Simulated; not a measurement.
# CuAlS2, PBE0: a self-consistent calculation at fixed positions

Program: an electronic-structure code (development build), plane waves with its own PAW datasets. The cell is a known structure type with other elements put in, at an estimated volume. It was generated, and needn't be a real material.

## Input

Lengths are in Å, energies in eV and positions fractional. Keys for the starting density, mixing and convergence are left out.

```yaml
crystal:
  lattice:
    - [3.35990731, 0.0, 0.0]
    - [-1.67995366, 2.90976551, 0.0]
    - [0.0, 0.0, 6.56621852]
  atoms:
    - { symbol: Cu, position: [0.3333, 0.6667, 0.545], spin: 1.0 }
    - { symbol: Al, position: [0.0, 0.0, 0.0], spin: 0.0 }
    - { symbol: S, position: [0.3333, 0.6667, 0.186], spin: 0.0 }
    - { symbol: S, position: [0.6667, 0.3333, 0.814], spin: 0.0 }
kpoints:
  mp_grid: { grid: [4, 4, 2], shift: [0, 0, 0] }
magnetization:
  spin_polarized: true
scf:
  occupations: { method: fermi_dirac }
hamiltonian:
  pseudopotentials: { kind: paw }
  xc: pbe0
basis:
  ecutwfc: 420
```

## Result

The hybrid ran on the mesh above. Its free energy and density were then corrected to a 6×6×3 mesh, by adding the change that a PBE run showed between the two meshes.

- Free energy: -8970.5484 eV per cell, -2242.6371 eV per atom (its zero depends on the PAW datasets)
- Valence electrons: 34
- k-points at the start of the run: 14
- Spin: collinear, with every site's spin moment under 0.01 μB

Electrons near each atom are the smooth valence density's integral over a sphere (radii in Å: Cu 1.40, Al 1.40, S 1.32). The spheres may overlap, only waves up to 11 Å⁻¹ are summed, and the values aren't ionic charges.

| Atom | Electrons |
|---|---|
| Cu 1 | 18.25 |
| Al 2 | 2.87 |
| S 3 | 5.64 |
| S 4 | 5.66 |

Long-wave Fourier components of the smooth valence density, as the integral over the cell of the density times exp(-iG·r), in electrons:

| h k l | d, Å | Re | Im |
|---|---|---|---|
| 0 0 1 | 6.566 | -11.0 | 4.91 |
| 0 0 2 | 3.283 | 9.26 | -8.13 |
| 0 1 0 | 2.910 | -9.31 | 12.5 |
| 1 0 0 | 2.910 | -9.31 | -12.5 |
| 1 -1 0 | 2.910 | -9.32 | 12.5 |
| 0 1 1 | 2.660 | 6.09 | -13.4 |
| 0 1 -1 | 2.660 | 6.00 | -9.55 |
| 1 0 1 | 2.660 | 6.00 | 9.55 |
| 1 0 -1 | 2.660 | 6.09 | 13.4 |
| 1 -1 1 | 2.660 | 6.10 | -13.4 |
| 1 -1 -1 | 2.660 | 6.01 | -9.55 |
| 0 0 3 | 2.189 | -10.5 | 9.16 |
| 0 1 2 | 2.178 | 2.76 | 12.3 |
| 0 1 -2 | 2.178 | -11.7 | 5.71 |

This state isn't known to be the ground state.
